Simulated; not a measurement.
# Nb, PBE with spin-orbit coupling: a self-consistent calculation at fixed positions

Program: an electronic-structure code (development build), plane waves with its own PAW datasets. The cell is a known structure type with other elements put in, at an estimated volume. It was generated, and needn't be a real material.

## Input

Lengths are in Å, energies in eV and positions fractional. Keys for the starting density, mixing and convergence are left out.

```yaml
crystal:
  lattice:
    - [-1.609786, 1.609786, 1.609786]
    - [1.609786, -1.609786, 1.609786]
    - [1.609786, 1.609786, -1.609786]
  atoms:
    - { symbol: Nb, position: [0.0, 0.0, 0.0], spin: 1, spin_axis: [0.90587, 0.33945, -0.25332] }
kpoints:
  mp_grid: { grid: [8, 8, 8], shift: [0.5, 0.5, 0.5] }
magnetization:
  noncollinear: true
  spin_orbit: true
scf:
  occupations: { method: fermi_dirac, width: 0.0146 }
hamiltonian:
  pseudopotentials: { kind: paw_fr }
  xc: pbe
basis:
  ecutwfc: 420
```

## Result

- Free energy: -4553.1915 eV per cell, -4553.1915 eV per atom (its zero depends on the PAW datasets)
- Energy extrapolated to zero smearing: -4553.1908 eV per cell
- Valence electrons: 13
- k-points at the start of the run: 256
- Spin: spinor wavefunctions, with every site's spin moment under 0.01 μB

Electrons near each atom are the smooth valence density's integral over a sphere (radii in Å: Nb 1.40). The spheres may overlap, only waves up to 11 Å⁻¹ are summed, and the values aren't ionic charges.

| Atom | Electrons |
|---|---|
| Nb 1 | 11.70 |

Long-wave Fourier components of the smooth valence density, as its integral over the cell times exp(-iG·r), in electrons:

| h k l | d, Å | Re | Im |
|---|---|---|---|
| 0 0 1 | 2.277 | 4.66 | 0.00 |
| 0 1 0 | 2.277 | 4.66 | 0.00 |
| 0 1 -1 | 2.277 | 4.66 | 0.00 |
| 1 0 0 | 2.277 | 4.66 | 0.00 |
| 1 0 -1 | 2.277 | 4.66 | 0.00 |
| 1 -1 0 | 2.277 | 4.66 | 0.00 |
| 1 1 -1 | 1.610 | 2.21 | 0.00 |
| 1 -1 1 | 1.610 | 2.21 | 0.00 |
| 1 -1 -1 | 1.610 | 2.21 | 0.00 |
| 0 1 1 | 1.314 | 1.07 | 0.00 |
| 0 1 -2 | 1.314 | 1.07 | 0.00 |
| 0 2 -1 | 1.314 | 1.07 | 0.00 |
| 1 0 1 | 1.314 | 1.07 | 0.00 |
| 1 0 -2 | 1.314 | 1.07 | 0.00 |

This state isn't known to be the ground state.
